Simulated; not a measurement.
# Mn2Ba2Ge2, r2SCANh: a self-consistent calculation at fixed positions

Program: an electronic-structure code (development build), plane waves with its own PAW datasets. The cell matches entry 9008362 of the Crystallography Open Database, at 1.041 times its volume per atom.

## Input

Lengths are in Å, energies in eV and positions fractional. Keys for the starting density, mixing and convergence are left out.

```yaml
crystal:
  lattice:
    - [4.56130495, 0.0, 0.0]
    - [0.0, 4.56130495, 0.0]
    - [0.0, 0.0, 8.0278967]
  atoms:
    - { symbol: Mn, position: [0.0, 0.0, 0.0], spin: 4.5 }
    - { symbol: Mn, position: [0.5, 0.5, 0.0], spin: -4.5 }
    - { symbol: Ba, position: [0.5, 0.0, 0.668] }
    - { symbol: Ba, position: [0.0, 0.5, 0.332] }
    - { symbol: Ge, position: [0.5, 0.0, 0.1905] }
    - { symbol: Ge, position: [0.0, 0.5, 0.8095] }
kpoints:
  mp_grid: { grid: [2, 2, 1], shift: [0, 0, 0] }
magnetization:
  spin_polarized: true
scf:
  occupations: { method: fermi_dirac, width: 0.1175 }
hamiltonian:
  pseudopotentials: { kind: paw }
  xc: r2scanh
basis:
  ecutwfc: 500
```

## Result

The hybrid ran on the mesh above. Its free energy and density were then corrected to a 4×4×3 mesh, by adding the change that an r2SCAN run showed between the two meshes.

- Free energy: -28344.2639 eV per cell, -4724.0440 eV per atom (its zero depends on the PAW datasets)
- Valence electrons: 78
- k-points at the start of the run: 3
- Spin: collinear
- Total spin moment of the cell: about 0.4 μB

Electrons near each atom are the smooth valence density's integral over a sphere (radii in Å: Mn 1.40, Ba 1.40, Ge 1.40). The spheres may overlap, only waves up to 11 Å⁻¹ are summed, and the values aren't ionic charges. The spin moments are the program's own, from other spheres that don't overlap.

| Atom | Electrons | Spin moment, μB |
|---|---|---|
| Mn 1 | 13.92 | 4.36 |
| Mn 2 | 13.93 | -4.24 |
| Ba 3 | 7.37 | 0.01 |
| Ba 4 | 7.37 | 0.01 |
| Ge 5 | 12.97 | 0.06 |
| Ge 6 | 12.97 | 0.06 |

Long-wave Fourier components of the smooth valence density, as its integral over the cell times exp(-iG·r), in electrons:

| h k l | d, Å | Re | Im |
|---|---|---|---|
| 0 0 1 | 8.028 | 29.7 | 0.00 |
| 0 0 2 | 4.014 | 1.60 | 0.00 |
| 0 1 1 | 3.966 | -0.01 | -12.1 |
| 0 1 -1 | 3.966 | -0.01 | 12.1 |
| 1 0 1 | 3.966 | -0.01 | 12.1 |
| 1 0 -1 | 3.966 | -0.01 | -12.1 |
| 1 1 0 | 3.225 | -6.55 | 0.00 |
| 1 -1 0 | 3.225 | -6.55 | 0.00 |
| 0 1 2 | 3.013 | -0.01 | -19.1 |
| 0 1 -2 | 3.013 | -0.01 | 19.1 |
| 1 0 2 | 3.013 | -0.01 | 19.1 |
| 1 0 -2 | 3.013 | -0.01 | -19.1 |
| 1 1 1 | 2.993 | 17.0 | 0.00 |
| 1 1 -1 | 2.993 | 17.0 | 0.00 |

This state isn't known to be the ground state.
